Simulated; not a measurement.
# BiAgNa2Cl6, a composed functional: a self-consistent calculation at fixed positions

Program: an electronic-structure code (development build), plane waves with its own PAW datasets. The cell is a known structure type with other elements put in, at an estimated volume, with no exact symmetry. It was generated, and needn't be a real material.

## Input

Lengths are in Å, energies in eV and positions fractional. Keys for the starting density, mixing and convergence are left out.

```yaml
crystal:
  lattice:
    - [0.20563252, 5.1837912, 5.18754159]
    - [5.59182595, 0.15630859, 5.23686552]
    - [5.6807098, 5.32199898, 0.06742576]
  atoms:
    - { symbol: Bi, position: [0.013838, 0.977397, 0.027127] }
    - { symbol: Ag, position: [0.531402, 0.476348, 0.502621] }
    - { symbol: Na, position: [0.818508, 0.705969, 0.740054] }
    - { symbol: Na, position: [0.199474, 0.28508, 0.278842] }
    - { symbol: Cl, position: [0.795522, 0.709496, 0.278657] }
    - { symbol: Cl, position: [0.228583, 0.245167, 0.745916] }
    - { symbol: Cl, position: [0.242749, 0.780375, 0.741072] }
    - { symbol: Cl, position: [0.756515, 0.265068, 0.228076] }
    - { symbol: Cl, position: [0.739707, 0.247025, 0.759885] }
    - { symbol: Cl, position: [0.239107, 0.759336, 0.238271] }
kpoints:
  mp_grid: { grid: [3, 3, 3], shift: [0.0, 0.0, 0.0] }
magnetization:
  spin_polarized: false
scf:
  occupations: { method: tetrahedron }
  lower_state_search: "off"
hamiltonian:
  pseudopotentials: { kind: paw }
  xc: { exchange: rpbe, correlation: lyp }
basis:
  ecutwfc: 420
```

## Result

- Free energy: -29488.9837 eV per cell, -2948.8984 eV per atom (its zero depends on the PAW datasets)
- Valence electrons: 94
- k-points at the start of the run: 14
- Spin: not polarised

Electrons near each atom are the smooth valence density's integral over a sphere (radii in Å: Bi 1.40, Ag 1.40, Na 1.40, Cl 1.28). The spheres may overlap, only waves up to 11 Å⁻¹ are summed, and the values aren't ionic charges.

| Atom | Electrons |
|---|---|
| Bi 1 | 12.88 |
| Ag 2 | 17.95 |
| Na 3 | 8.03 |
| Na 4 | 8.04 |
| Cl 5 | 6.29 |
| Cl 6 | 6.27 |
| Cl 7 | 6.20 |
| Cl 8 | 6.22 |
| Cl 9 | 6.27 |
| Cl 10 | 6.38 |

Long-wave Fourier components of the smooth valence density, as its integral over the cell times exp(-iG·r), in electrons:

| h k l | d, Å | Re | Im |
|---|---|---|---|
| 1 1 1 | 6.265 | -1.39 | -0.19 |
| 0 0 1 | 6.162 | -6.70 | -1.38 |
| 0 1 0 | 6.030 | -8.84 | -1.31 |
| 1 0 0 | 5.959 | 4.43 | 1.84 |
| 0 1 1 | 5.526 | 25.4 | 3.43 |
| 1 1 0 | 5.178 | 23.8 | -1.54 |
| 1 0 1 | 5.169 | 22.9 | -5.95 |
| 1 1 2 | 3.883 | 28.1 | -7.89 |
| 1 2 1 | 3.820 | 28.8 | 1.46 |
| 1 0 -1 | 3.738 | 26.9 | -0.31 |
| 1 -1 0 | 3.675 | 24.4 | -11.9 |
| 2 1 1 | 3.663 | 27.8 | -8.18 |
| 0 1 -1 | 3.653 | 28.0 | 2.64 |
| 1 2 2 | 3.365 | -8.96 | -1.36 |

This state isn't known to be the ground state.
